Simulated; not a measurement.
# ReRuS4Cu2, a composed functional: a self-consistent calculation at fixed positions

Program: an electronic-structure code (development build), plane waves with its own PAW datasets. The cell is a known structure type with other elements put in, then strained and with its atoms displaced. It was generated, and needn't be a real material.

## Input

Lengths are in Å, energies in eV and positions fractional. Keys for the starting density, mixing and convergence are left out.

```yaml
crystal:
  lattice:
    - [-0.019047, 5.129937, 0.177788]
    - [5.360392, -0.019047, 0.064251]
    - [2.606435, 2.377693, -5.161663]
  atoms:
    - { symbol: Re, position: [0.47164, 0.519423, 0.03488] }
    - { symbol: Ru, position: [0.972012, 0.997055, 0.004886] }
    - { symbol: S, position: [0.429942, 0.318488, 0.706242] }
    - { symbol: S, position: [0.61783, 0.052433, 0.255945] }
    - { symbol: S, position: [0.91281, 0.91597, 0.692654] }
    - { symbol: S, position: [0.084751, 0.597702, 0.312492] }
    - { symbol: Cu, position: [0.758973, 0.215952, 0.488121] }
    - { symbol: Cu, position: [0.289845, 0.790741, 0.464134] }
kpoints:
  mp_grid: { grid: [4, 4, 4], shift: [0.0, 0.5, 0.5] }
magnetization:
  spin_polarized: false
scf:
  occupations: { method: fermi_dirac, width: 0.141 }
  lower_state_search: "off"
hamiltonian:
  pseudopotentials: { kind: paw }
  xc: { exchange: r2scan, correlation: pbe }
basis:
  ecutwfc: 500
```

## Result

- Free energy: -33650.1856 eV per cell, -4206.2732 eV per atom (its zero depends on the PAW datasets)
- Energy extrapolated to zero smearing: -33650.0023 eV per cell
- Valence electrons: 93
- k-points at the start of the run: 32
- Spin: not polarised

Electrons near each atom are the smooth valence density's integral over a sphere (radii in Å: Re 1.40, Ru 1.40, S 1.32, Cu 1.40). The spheres may overlap, only waves up to 11 Å⁻¹ are summed, and the values aren't ionic charges.

| Atom | Electrons |
|---|---|
| Re 1 | 13.24 |
| Ru 2 | 15.33 |
| S 3 | 5.54 |
| S 4 | 6.29 |
| S 5 | 5.78 |
| S 6 | 5.67 |
| Cu 7 | 19.53 |
| Cu 8 | 19.38 |

Long-wave Fourier components of the smooth valence density, as its integral over the cell times exp(-iG·r), in electrons:

| h k l | d, Å | Re | Im |
|---|---|---|---|
| 0 0 1 | 5.272 | -13.6 | -8.23 |
| 0 1 0 | 4.825 | 11.8 | 0.79 |
| 1 0 0 | 4.735 | -1.64 | 1.83 |
| 0 1 1 | 4.731 | -0.28 | 3.33 |
| 1 0 1 | 4.487 | 1.05 | 2.16 |
| 1 -1 0 | 3.718 | -10.9 | 7.74 |
| 1 1 1 | 3.687 | -9.90 | 2.19 |
| 1 1 0 | 3.120 | 44.5 | 7.86 |
| 1 -1 -1 | 3.086 | 42.3 | -11.3 |
| 1 0 -1 | 2.995 | 5.49 | -2.07 |
| 1 -1 1 | 2.993 | 47.9 | 11.9 |
| 0 1 -1 | 2.973 | -8.65 | 0.30 |
| 1 1 2 | 2.932 | 46.8 | -7.38 |
| 0 1 2 | 2.906 | 2.08 | 3.13 |

This state isn't known to be the ground state.
